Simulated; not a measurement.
# CsMg2F6K, r2SCAN: a self-consistent calculation at fixed positions

Program: an electronic-structure code (development build), plane waves with its own PAW datasets. The cell is a stack of two films. It was generated, and needn't be a real material.

## Input

Lengths are in Å, energies in eV and positions fractional. Keys for the starting density, mixing and convergence are left out.

```yaml
crystal:
  lattice:
    - [4.144201, -0.057339, 0.060954]
    - [-0.057339, 4.012976, -0.054342]
    - [0.137965, -0.122998, 9.093547]
  atoms:
    - { symbol: Cs, position: [0.089893, 0.177195, 0.344766] }
    - { symbol: Mg, position: [0.592639, 0.672237, 0.119656] }
    - { symbol: F, position: [0.597575, 0.179595, 0.117192] }
    - { symbol: F, position: [0.579972, 0.655152, 0.343454] }
    - { symbol: F, position: [0.102121, 0.681483, 0.117566] }
    - { symbol: K, position: [0.645551, 0.616562, 0.621627] }
    - { symbol: Mg, position: [0.120773, 0.104114, 0.837316] }
    - { symbol: F, position: [0.113745, 0.635908, 0.848341] }
    - { symbol: F, position: [0.637668, 0.138118, 0.85075] }
    - { symbol: F, position: [0.150169, 0.132482, 0.62778] }
kpoints:
  mp_grid: { grid: [4, 5, 2], shift: [0.0, 0.5, 0.5] }
magnetization:
  spin_polarized: false
scf:
  occupations: { method: gaussian, width: 0.034 }
  lower_state_search: "off"
hamiltonian:
  pseudopotentials: { kind: paw }
  xc: r2scan
basis:
  ecutwfc: 500
```

## Result

- Free energy: -15955.2510 eV per cell, -1595.5251 eV per atom (its zero depends on the PAW datasets)
- Energy extrapolated to zero smearing: -15955.2510 eV per cell
- Valence electrons: 80
- k-points at the start of the run: 20
- Spin: not polarised

Electrons near each atom are the smooth valence density's integral over a sphere (radii in Å: Cs 1.40, Mg 1.40, F 0.96, K 1.40). The spheres may overlap, only waves up to 11 Å⁻¹ are summed, and the values aren't ionic charges.

| Atom | Electrons |
|---|---|
| Cs 1 | 6.76 |
| Mg 2 | 9.36 |
| F 3 | 6.78 |
| F 4 | 6.76 |
| F 5 | 6.76 |
| K 6 | 7.83 |
| Mg 7 | 9.62 |
| F 8 | 6.77 |
| F 9 | 6.75 |
| F 10 | 6.77 |

Long-wave Fourier components of the smooth valence density, as its integral over the cell times exp(-iG·r), in electrons:

| h k l | d, Å | Re | Im |
|---|---|---|---|
| 0 0 1 | 9.088 | 11.1 | 1.92 |
| 0 0 2 | 4.544 | -10.6 | -3.60 |
| 1 0 0 | 4.142 | -1.83 | -0.24 |
| 0 1 0 | 4.011 | 0.70 | 2.58 |
| 1 0 1 | 3.811 | 7.10 | 11.6 |
| 1 0 -1 | 3.728 | -8.06 | -10.9 |
| 0 1 -1 | 3.706 | -8.34 | -6.64 |
| 0 1 1 | 3.634 | 11.9 | 10.7 |
| 1 0 2 | 3.107 | 3.68 | 11.3 |
| 0 1 -2 | 3.047 | -9.96 | -4.86 |
| 0 0 3 | 3.029 | -13.0 | -4.83 |
| 1 0 -2 | 3.017 | -8.31 | -6.45 |
| 0 1 2 | 2.968 | 5.31 | 8.20 |
| 1 -1 0 | 2.922 | 10.1 | -1.03 |

This state isn't known to be the ground state.
